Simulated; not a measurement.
# Pb2BaP2, r2SCAN: a self-consistent calculation at fixed positions

Program: an electronic-structure code (development build), plane waves with its own PAW datasets. The cell is a known structure type with other elements put in, then strained and with its atoms displaced. It was generated, and needn't be a real material.

## Input

Lengths are in Å, energies in eV and positions fractional. Keys for the starting density, mixing and convergence are left out.

```yaml
crystal:
  lattice:
    - [0.01463, 4.326655, -0.003702]
    - [4.315663, 0.01463, -0.005814]
    - [2.174566, 2.176639, -6.995661]
  atoms:
    - { symbol: Pb, position: [0.796879, 0.219027, 0.486526] }
    - { symbol: Pb, position: [0.259394, 0.733922, 0.490674] }
    - { symbol: Ba, position: [0.009964, 0.990718, 0.005439] }
    - { symbol: P, position: [0.335059, 0.359516, 0.286489] }
    - { symbol: P, position: [0.693541, 0.664917, 0.673579] }
kpoints:
  mp_grid: { grid: [4, 5, 3], shift: [0.0, 0.5, 0.0] }
magnetization:
  spin_polarized: false
scf:
  occupations: { method: fermi_dirac }
  lower_state_search: "off"
hamiltonian:
  pseudopotentials: { kind: paw }
  xc: r2scan
basis:
  ecutwfc: 500
```

## Result

- Free energy: -31321.3859 eV per cell, -6264.2772 eV per atom (its zero depends on the PAW datasets)
- Energy extrapolated to zero smearing: -31321.3404 eV per cell
- Valence electrons: 48
- k-points at the start of the run: 31
- Spin: not polarised

Electrons near each atom are the smooth valence density's integral over a sphere (radii in Å: Pb 1.40, Ba 1.40, P 1.39). The spheres may overlap, only waves up to 11 Å⁻¹ are summed, and the values aren't ionic charges.

| Atom | Electrons |
|---|---|
| Pb 1 | 12.52 |
| Pb 2 | 12.46 |
| Ba 3 | 7.33 |
| P 4 | 4.80 |
| P 5 | 4.86 |

Long-wave Fourier components of the smooth valence density, as its integral over the cell times exp(-iG·r), in electrons:

| h k l | d, Å | Re | Im |
|---|---|---|---|
| 0 0 1 | 6.991 | -19.4 | -2.40 |
| 1 0 1 | 4.135 | -1.03 | -0.45 |
| 1 0 0 | 4.131 | 4.90 | -0.49 |
| 0 1 1 | 4.127 | 0.69 | -0.28 |
| 0 1 0 | 4.120 | 2.68 | 0.70 |
| 0 0 2 | 3.495 | 17.8 | 1.24 |
| 1 0 2 | 3.174 | 8.71 | 0.06 |
| 0 1 2 | 3.171 | 8.73 | 0.97 |
| 1 0 -1 | 3.168 | 5.85 | -0.51 |
| 0 1 -1 | 3.162 | 7.04 | -0.49 |
| 1 1 1 | 3.066 | -8.05 | -0.93 |
| 1 -1 0 | 3.045 | -7.12 | 4.31 |
| 1 1 2 | 2.811 | 16.3 | 1.33 |
| 1 1 0 | 2.804 | 15.4 | -0.18 |

This state isn't known to be the ground state.
